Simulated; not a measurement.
# Na2O2Re, a composed functional: a self-consistent calculation at fixed positions

Program: an electronic-structure code (development build), plane waves with its own PAW datasets. The cell is a known structure type with other elements put in, at an estimated volume. It was generated, and needn't be a real material.

## Input

Lengths are in Å, energies in eV and positions fractional. Keys for the starting density, mixing and convergence are left out.

```yaml
crystal:
  lattice:
    - [0.0, 3.082002, 0.0]
    - [4.530612, 0.0, 0.0]
    - [2.265306, 1.541001, -4.737132]
  atoms:
    - { symbol: Na, position: [0.32, 0.32, 0.36] }
    - { symbol: Na, position: [0.68, 0.68, 0.64] }
    - { symbol: O, position: [0.36, 0.86, 0.28] }
    - { symbol: O, position: [0.64, 0.14, 0.72] }
    - { symbol: Re, position: [0.0, 0.0, 0.0] }
kpoints:
  mp_grid: { grid: [6, 5, 4], shift: [0.5, 0.5, 0.5] }
magnetization:
  spin_polarized: false
scf:
  occupations: { method: fermi_dirac }
  lower_state_search: "off"
hamiltonian:
  pseudopotentials: { kind: paw }
  xc:
    exchange: { pbe: { weight: 1.0, kappa: 1.101, mu: 0.2252 } }
    correlation: pbesol
basis:
  ecutwfc: 420
```

## Result

- Free energy: -15018.9118 eV per cell, -3003.7824 eV per atom (its zero depends on the PAW datasets)
- Energy extrapolated to zero smearing: -15018.8315 eV per cell
- Valence electrons: 45
- k-points at the start of the run: 60
- Spin: not polarised

Electrons near each atom are the smooth valence density's integral over a sphere (radii in Å: Na 1.40, O 0.95, Re 1.40). The spheres may overlap, only waves up to 11 Å⁻¹ are summed, and the values aren't ionic charges.

| Atom | Electrons |
|---|---|
| Na 1 | 8.54 |
| Na 2 | 8.54 |
| O 3 | 5.74 |
| O 4 | 5.74 |
| Re 5 | 13.88 |

Long-wave Fourier components of the smooth valence density, as its integral over the cell times exp(-iG·r), in electrons:

| h k l | d, Å | Re | Im |
|---|---|---|---|
| 0 0 1 | 4.737 | -0.31 | 0.00 |
| 0 1 0 | 4.087 | 10.7 | 0.00 |
| 0 1 1 | 4.087 | 10.7 | 0.00 |
| 1 0 0 | 2.931 | -3.02 | 0.00 |
| 1 0 1 | 2.931 | -3.02 | 0.00 |
| 0 1 2 | 2.591 | 11.8 | 0.00 |
| 0 1 -1 | 2.591 | 11.8 | 0.00 |
| 1 1 1 | 2.548 | 11.2 | 0.00 |
| 1 -1 0 | 2.548 | 11.2 | 0.00 |
| 0 0 2 | 2.369 | -2.89 | 0.00 |
| 0 2 1 | 2.265 | 24.0 | 0.00 |
| 1 1 0 | 2.244 | -0.35 | 0.00 |
| 1 1 2 | 2.244 | -0.35 | 0.00 |
| 1 -1 1 | 2.244 | -0.35 | 0.00 |

This state isn't known to be the ground state.
